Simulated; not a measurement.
# O6Cr2, r2SCAN +U with spin-orbit coupling: a self-consistent calculation at fixed positions

Program: an electronic-structure code (development build), plane waves with its own PAW datasets. The cell is strained, with displaced atoms. It was generated, and needn't be a real material.

## Input

Lengths are in Å, energies in eV and positions fractional. Keys for the starting density, mixing and convergence are left out.

```yaml
crystal:
  lattice:
    - [2.41059092, 4.3091406, -0.02559925]
    - [2.41670347, -4.31256154, -0.03979925]
    - [0.0784263, -0.00953028, -5.72778075]
  atoms:
    - { symbol: O, position: [0.1312889, 0.45353088, 0.74446969] }
    - { symbol: O, position: [0.44872999, 0.11571594, 0.24739203] }
    - { symbol: Cr, position: [0.90177605, 0.09404161, 0.7623217], spin: 3, spin_axis: [0.01369, -0.00166, -0.9999] }
    - { symbol: Cr, position: [0.10326528, 0.89971756, 0.25444571], spin: 3, spin_axis: [0.01369, -0.00166, -0.9999] }
    - { symbol: O, position: [0.88685209, 0.87129403, 0.98670797] }
    - { symbol: O, position: [0.87674286, 0.89279303, 0.48713118] }
    - { symbol: O, position: [0.65362047, 0.20574499, 0.7413627] }
    - { symbol: O, position: [0.21036327, 0.65299854, 0.25347094] }
kpoints:
  mp_grid: { grid: [4, 4, 3], shift: [0.0, 0.0, 0.0] }
magnetization:
  noncollinear: true
  spin_orbit: true
scf:
  occupations: { method: fermi_dirac, width: 0.0403 }
hamiltonian:
  pseudopotentials: { kind: paw_fr }
  xc: r2scan
  hubbard:
    projectors: all-electron-ortho-atomic
    sites: [{ species: Cr, l: d, u_eff: 2.49 }]
basis:
  ecutwfc: 500
```

## Result

- Free energy: -10161.9305 eV per cell, -1270.2413 eV per atom (its zero depends on the PAW datasets)
- Energy extrapolated to zero smearing: -10161.9305 eV per cell
- Valence electrons: 64
- k-points at the start of the run: 48
- Spin: spinor wavefunctions
- Total spin moment of the cell: about (0.0, 0.0, 0.0) μB

Electrons near each atom are the smooth valence density's integral over a sphere (radii in Å: O 0.95, Cr 1.40). The spheres may overlap, only waves up to 11 Å⁻¹ are summed, and the values aren't ionic charges. The spin moments are the program's own, under a smooth weight round each atom that overlaps its neighbours', so an atom can show some of a neighbour's spin and they needn't add up to the total.

| Atom | Electrons | Spin moment (x, y, z), μB |
|---|---|---|
| O 1 | 5.76 | 0.00, 0.00, 0.00 |
| O 2 | 5.90 | 0.00, 0.00, 0.00 |
| Cr 3 | 16.84 | 0.00, 0.00, -0.01 |
| Cr 4 | 17.09 | 0.00, 0.00, 0.00 |
| O 5 | 5.81 | 0.00, 0.00, 0.00 |
| O 6 | 5.74 | 0.00, 0.00, 0.00 |
| O 7 | 5.68 | 0.00, 0.00, 0.01 |
| O 8 | 5.73 | 0.00, 0.00, 0.00 |

Eigenvalues of the Hubbard occupation matrices (spin and orbital together):

- Cr 3 3d: 0.38 0.38 0.41 0.41 0.42 0.42 0.45 0.46 0.49 0.49
- Cr 4 3d: 0.37 0.37 0.41 0.41 0.43 0.43 0.45 0.45 0.49 0.49

Long-wave Fourier components of the smooth valence density, as the integral over the cell of the density times exp(-iG·r), in electrons:

| h k l | d, Å | Re | Im |
|---|---|---|---|
| 0 0 1 | 5.726 | 0.04 | 0.01 |
| 1 -1 0 | 4.311 | 2.72 | 0.12 |
| 0 1 0 | 4.213 | 22.7 | 1.72 |
| 1 0 0 | 4.209 | 22.0 | 0.58 |
| 1 -1 -1 | 3.449 | 24.3 | -1.04 |
| 1 -1 1 | 3.439 | -23.1 | 0.75 |
| 0 1 1 | 3.436 | 18.2 | -3.84 |
| 1 0 1 | 3.428 | -17.7 | 4.37 |
| 1 0 -1 | 3.356 | 18.5 | -3.64 |
| 0 1 -1 | 3.353 | -17.5 | 3.92 |
| 0 0 2 | 2.863 | -26.1 | 2.63 |
| 1 -2 0 | 2.471 | 5.68 | -13.9 |
| 2 -1 0 | 2.468 | 6.21 | 14.1 |
| 1 1 0 | 2.413 | 14.4 | 16.5 |

This state isn't known to be the ground state.
